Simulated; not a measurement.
# O2, r2SCAN: a self-consistent calculation at fixed positions

Program: an electronic-structure code (development build), plane waves with its own PAW datasets. The system is an isolated atom, molecule or cluster in a periodic box.

## Input

Lengths are in Å, energies in eV and positions fractional. Keys for the starting density, mixing and convergence are left out.

```yaml
crystal:
  lattice:
    - [9.388871, 0.0, 0.0]
    - [0.0, 12.417052, 0.0]
    - [0.0, 0.0, 10.413719]
  atoms:
    - { symbol: O, position: [0.493589, 0.859171, 0.814754] }
    - { symbol: O, position: [0.550123, 0.717239, 0.824444] }
kpoints:
  mp_grid: { grid: [1, 1, 1], shift: [0.0, 0.0, 0.0] }
magnetization:
  spin_polarized: false
scf:
  occupations: { method: fermi_dirac }
  lower_state_search: "off"
hamiltonian:
  pseudopotentials: { kind: paw }
  xc: r2scan
basis:
  ecutwfc: 500
```

## Result

- Free energy: -1125.8868 eV per cell, -562.9434 eV per atom (its zero depends on the PAW datasets)
- Energy extrapolated to zero smearing: -1125.7481 eV per cell
- Valence electrons: 12
- k-points at the start of the run: 1
- Spin: not polarised

Electrons near each atom are the smooth valence density's integral over a sphere (radii in Å: O 0.95). The spheres may overlap, only waves up to 11 Å⁻¹ are summed, and the values aren't ionic charges.

| Atom | Electrons |
|---|---|
| O 1 | 5.05 |
| O 2 | 5.05 |

Long-wave Fourier components of the smooth valence density, as its integral over the cell times exp(-iG·r), in electrons:

| h k l | d, Å | Re | Im |
|---|---|---|---|
| 0 1 0 | 12.417 | 2.52 | 10.3 |
| 0 0 1 | 10.414 | 4.91 | 10.5 |
| 1 0 0 | 9.389 | -11.2 | 1.55 |
| 0 1 1 | 7.979 | -8.10 | 6.52 |
| 0 1 -1 | 7.979 | 9.92 | 1.98 |
| 1 1 0 | 7.489 | -4.00 | -10.1 |
| 1 -1 0 | 7.489 | -0.94 | 9.14 |
| 1 0 1 | 6.973 | -5.93 | -9.16 |
| 1 0 -1 | 6.973 | -3.26 | 10.5 |
| 0 2 0 | 6.208 | -6.17 | 3.21 |
| 1 1 1 | 6.080 | 7.27 | -7.71 |
| 1 1 -1 | 6.080 | -10.4 | -0.62 |
| 1 -1 1 | 6.080 | -8.22 | 2.86 |
| 1 -1 -1 | 6.080 | 7.79 | 4.67 |

This state isn't known to be the ground state.
